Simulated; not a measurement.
# S4GeP, r2SCAN: a self-consistent calculation at fixed positions

Program: an electronic-structure code (development build), plane waves with its own PAW datasets. The cell is a known structure type with other elements put in, at an estimated volume, with no exact symmetry. It was generated, and needn't be a real material.

## Input

Lengths are in Å, energies in eV and positions fractional. Keys for the starting density, mixing and convergence are left out.

```yaml
crystal:
  lattice:
    - [0.10030263, 5.62083256, -0.01217183]
    - [5.39385518, 0.10030263, 0.0006253]
    - [2.74657528, 2.87037187, -4.5664702]
  atoms:
    - { symbol: S, position: [0.365032, 0.431633, 0.740185] }
    - { symbol: S, position: [0.570485, 0.106601, 0.261412] }
    - { symbol: S, position: [0.894416, 0.824266, 0.739365] }
    - { symbol: S, position: [0.179555, 0.642191, 0.248449] }
    - { symbol: Ge, position: [0.985325, 0.996518, 0.00598] }
    - { symbol: P, position: [0.252385, 0.754023, 0.490324] }
kpoints:
  mp_grid: { grid: [4, 4, 4], shift: [0.0, 0.0, 0.5] }
magnetization:
  spin_polarized: false
scf:
  occupations: { method: gaussian, width: 0.0826 }
  lower_state_search: "off"
hamiltonian:
  pseudopotentials: { kind: paw }
  xc: r2scan
basis:
  ecutwfc: 500
```

## Result

- Free energy: -8686.1272 eV per cell, -1447.6879 eV per atom (its zero depends on the PAW datasets)
- Energy extrapolated to zero smearing: -8686.1190 eV per cell
- Valence electrons: 43
- k-points at the start of the run: 32
- Spin: not polarised

Electrons near each atom are the smooth valence density's integral over a sphere (radii in Å: S 1.32, Ge 1.40, P 1.39). The spheres may overlap, only waves up to 11 Å⁻¹ are summed, and the values aren't ionic charges.

| Atom | Electrons |
|---|---|
| S 1 | 5.42 |
| S 2 | 5.46 |
| S 3 | 5.48 |
| S 4 | 5.46 |
| Ge 5 | 12.85 |
| P 6 | 5.75 |

Long-wave Fourier components of the smooth valence density, as its integral over the cell times exp(-iG·r), in electrons:

| h k l | d, Å | Re | Im |
|---|---|---|---|
| 1 0 1 | 4.793 | 10.2 | 6.18 |
| 1 0 0 | 4.774 | 9.99 | -4.68 |
| 0 1 0 | 4.642 | 10.3 | 5.97 |
| 0 1 1 | 4.640 | 10.1 | -5.73 |
| 0 0 1 | 4.561 | 7.56 | -0.56 |
| 1 1 1 | 3.963 | 7.88 | 0.47 |
| 1 -1 0 | 3.821 | 7.77 | 0.68 |
| 1 1 2 | 2.995 | 11.4 | -9.37 |
| 1 1 0 | 2.987 | 11.4 | 10.7 |
| 1 -1 1 | 2.933 | 11.0 | 9.88 |
| 1 -1 -1 | 2.924 | 10.7 | -8.39 |
| 2 0 1 | 2.809 | 2.36 | 1.48 |
| 0 2 1 | 2.696 | 2.92 | 0.07 |
| 1 0 2 | 2.679 | 9.59 | 0.09 |

This state isn't known to be the ground state.
